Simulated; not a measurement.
# Ag2YIn, PBE0 with spin-orbit coupling: a self-consistent calculation at fixed positions

Program: an electronic-structure code (development build), plane waves with its own PAW datasets. The cell is a known structure type with other elements put in, then strained and with its atoms displaced. It was generated, and needn't be a real material.

## Input

Lengths are in Å, energies in eV and positions fractional. Keys for the starting density, mixing and convergence are left out.

```yaml
crystal:
  lattice:
    - [0.009747, 3.490045, 3.5175]
    - [3.449538, 0.018565, 3.508681]
    - [3.450494, 3.482183, 0.017609]
  atoms:
    - { symbol: Ag, position: [0.236473, 0.267532, 0.251256] }
    - { symbol: Ag, position: [0.756004, 0.75582, 0.736857] }
    - { symbol: "Y", position: [0.016566, 0.988588, 0.983277] }
    - { symbol: In, position: [0.498324, 0.481713, 0.525717] }
kpoints:
  mp_grid: { grid: [3, 3, 3], shift: [0, 0, 0] }
magnetization:
  noncollinear: true
  spin_orbit: true
scf:
  occupations: { method: fermi_dirac, width: 0.0128 }
hamiltonian:
  pseudopotentials: { kind: paw_fr }
  xc: pbe0
basis:
  ecutwfc: 420
```

## Result

The hybrid ran on the mesh above. Its free energy and density were then corrected to a 5×5×5 mesh, by adding the change that a PBE run showed between the two meshes.

- Free energy: -24635.1326 eV per cell, -6158.7832 eV per atom (its zero depends on the PAW datasets)
- Valence electrons: 62
- k-points at the start of the run: 14
- Spin: spinor wavefunctions, with every site's spin moment under 0.01 μB

Electrons near each atom are the smooth valence density's integral over a sphere (radii in Å: Ag 1.40, Y 1.40, In 1.40). The spheres may overlap, only waves up to 11 Å⁻¹ are summed, and the values aren't ionic charges.

| Atom | Electrons |
|---|---|
| Ag 1 | 18.17 |
| Ag 2 | 18.17 |
| Y 3 | 8.83 |
| In 4 | 11.49 |

Long-wave Fourier components of the smooth valence density, as the integral over the cell of the density times exp(-iG·r), in electrons:

| h k l | d, Å | Re | Im |
|---|---|---|---|
| 1 1 1 | 4.030 | -1.88 | 0.84 |
| 1 0 0 | 4.015 | -0.70 | -0.78 |
| 0 0 1 | 4.003 | -3.77 | 2.18 |
| 0 1 0 | 4.002 | -3.56 | -0.49 |
| 1 1 0 | 3.504 | -13.3 | 2.26 |
| 1 0 1 | 3.477 | -13.3 | -2.97 |
| 0 1 1 | 3.445 | -13.2 | 1.67 |
| 2 1 1 | 2.478 | 31.7 | -0.04 |
| 1 2 1 | 2.460 | 31.3 | -0.77 |
| 0 1 -1 | 2.459 | 31.0 | -0.81 |
| 1 0 -1 | 2.454 | 31.0 | -0.06 |
| 1 1 2 | 2.451 | 31.1 | 0.02 |
| 1 -1 0 | 2.443 | 30.9 | 0.72 |
| 2 2 1 | 2.115 | -1.84 | -0.34 |

This state isn't known to be the ground state.
